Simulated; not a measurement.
# Si2Al3Dy2, PBE: a self-consistent calculation at fixed positions

Program: an electronic-structure code (development build), plane waves with its own PAW datasets. The cell matches entry 1535329 of the Crystallography Open Database, at 0.993 times its volume per atom.

## Input

Lengths are in Å, energies in eV and positions fractional. Keys for the starting density, mixing and convergence are left out.

```yaml
crystal:
  lattice:
    - [5.0496463, 2.00687873, 0.0]
    - [5.0496463, -2.00687873, 0.0]
    - [1.24663829, 0.0, -6.43978058]
  atoms:
    - { symbol: Si, position: [0.0933, 0.0933, 0.3604] }
    - { symbol: Si, position: [0.9067, 0.9067, 0.6396] }
    - { symbol: Al, position: [0.3055, 0.3055, 0.8658] }
    - { symbol: Al, position: [0.6945, 0.6945, 0.1342] }
    - { symbol: Dy, position: [0.61961, 0.61961, 0.67754], spin: 5.0 }
    - { symbol: Dy, position: [0.38039, 0.38039, 0.32246], spin: -5.0 }
    - { symbol: Al, position: [0.0, 0.0, 0.0] }
kpoints:
  mp_grid: { grid: [5, 5, 3], shift: [0.0, 0.0, 0.5] }
magnetization:
  spin_polarized: true
scf:
  occupations: { method: fermi_dirac }
hamiltonian:
  pseudopotentials: { kind: paw }
  xc: pbe
basis:
  ecutwfc: 420
```

## Result

- Free energy: -24098.5276 eV per cell, -3442.6468 eV per atom (its zero depends on the PAW datasets)
- Energy extrapolated to zero smearing: -24098.3484 eV per cell
- Valence electrons: 57
- k-points at the start of the run: 24
- Spin: collinear
- Total spin moment of the cell: about 0.0 μB

Electrons near each atom are the smooth valence density's integral over a sphere (radii in Å: Si 1.40, Al 1.40, Dy 1.40). The spheres may overlap, only waves up to 11 Å⁻¹ are summed, and the values aren't ionic charges. The spin moments are the program's own, from other spheres that don't overlap.

| Atom | Electrons | Spin moment, μB |
|---|---|---|
| Si 1 | 3.57 | 0.00 |
| Si 2 | 3.57 | 0.00 |
| Al 3 | 2.14 | 0.00 |
| Al 4 | 2.14 | 0.00 |
| Dy 5 | 17.94 | 4.74 |
| Dy 6 | 17.94 | -4.74 |
| Al 7 | 2.09 | 0.00 |

Long-wave Fourier components of the smooth valence density, as its integral over the cell times exp(-iG·r), in electrons:

| h k l | d, Å | Re | Im |
|---|---|---|---|
| 0 0 1 | 6.440 | -14.5 | 0.00 |
| 1 1 0 | 4.958 | 3.30 | 0.00 |
| 1 1 1 | 4.348 | 21.4 | 0.00 |
| 0 1 0 | 3.720 | -17.8 | 0.00 |
| 1 0 0 | 3.720 | -17.8 | 0.00 |
| 1 1 -1 | 3.611 | -23.8 | 0.00 |
| 0 1 1 | 3.326 | -9.18 | 0.00 |
| 1 0 1 | 3.326 | -9.18 | 0.00 |
| 0 0 2 | 3.220 | -16.2 | 0.00 |
| 0 1 -1 | 3.126 | 23.4 | 0.00 |
| 1 0 -1 | 3.126 | 23.4 | 0.00 |
| 1 1 2 | 2.970 | -18.9 | 0.00 |
| 1 2 0 | 2.551 | 14.1 | 0.00 |
| 2 1 0 | 2.551 | 14.1 | 0.00 |

This state isn't known to be the ground state. An open f shell has many self-consistent states, and a run often ends in a higher one.
